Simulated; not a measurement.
# HgCl2, r2SCAN: a self-consistent calculation at fixed positions

Program: an electronic-structure code (development build), plane waves with its own PAW datasets. The cell is a known structure type with other elements put in, at an estimated volume, with no exact symmetry. It was generated, and needn't be a real material.

## Input

Lengths are in Å, energies in eV and positions fractional. Keys for the starting density, mixing and convergence are left out.

```yaml
crystal:
  lattice:
    - [3.89770625, -0.1000376, 0.07143415]
    - [-2.03548777, 3.49399523, -0.0897327]
    - [0.1715285, -2.39531935, 6.45250739]
  atoms:
    - { symbol: Hg, position: [0.931352, 0.962026, 0.009412] }
    - { symbol: Cl, position: [0.199515, 0.435891, 0.690405] }
    - { symbol: Cl, position: [0.660761, 0.473588, 0.274339] }
kpoints:
  mp_grid: { grid: [6, 6, 3], shift: [0.5, 0.5, 0.0] }
magnetization:
  spin_polarized: false
scf:
  occupations: { method: methfessel_paxton, width: 0.0438 }
  lower_state_search: "off"
hamiltonian:
  pseudopotentials: { kind: paw }
  xc: r2scan
basis:
  ecutwfc: 500
```

## Result

- Free energy: -15996.3116 eV per cell, -5332.1039 eV per atom (its zero depends on the PAW datasets)
- Energy extrapolated to zero smearing: -15996.3116 eV per cell
- Valence electrons: 34
- k-points at the start of the run: 54
- Spin: not polarised

Electrons near each atom are the smooth valence density's integral over a sphere (radii in Å: Hg 1.40, Cl 1.28). The spheres may overlap, only waves up to 11 Å⁻¹ are summed, and the values aren't ionic charges.

| Atom | Electrons |
|---|---|
| Hg 1 | 18.23 |
| Cl 2 | 6.05 |
| Cl 3 | 6.08 |

Long-wave Fourier components of the smooth valence density, as the integral over the cell of the density times exp(-iG·r), in electrons:

| h k l | d, Å | Re | Im |
|---|---|---|---|
| 0 0 1 | 6.411 | 14.5 | -1.32 |
| 0 1 -1 | 3.403 | 14.2 | 4.21 |
| 1 -1 0 | 3.381 | 15.2 | 2.90 |
| 1 -1 1 | 3.307 | 5.69 | -0.29 |
| 1 0 0 | 3.277 | 11.2 | 5.14 |
| 0 1 0 | 3.208 | 5.53 | 0.98 |
| 0 0 2 | 3.206 | 6.53 | -3.05 |
| 1 0 -1 | 3.121 | 4.92 | 3.88 |
| 0 1 -2 | 2.838 | 17.0 | 4.54 |
| 1 -1 -1 | 2.750 | 16.5 | 3.13 |
| 1 0 1 | 2.750 | 15.9 | 7.36 |
| 1 -1 2 | 2.635 | 12.5 | 1.36 |
| 0 1 1 | 2.527 | 12.2 | 2.60 |
| 1 0 -2 | 2.493 | 11.8 | 6.12 |

This state isn't known to be the ground state.
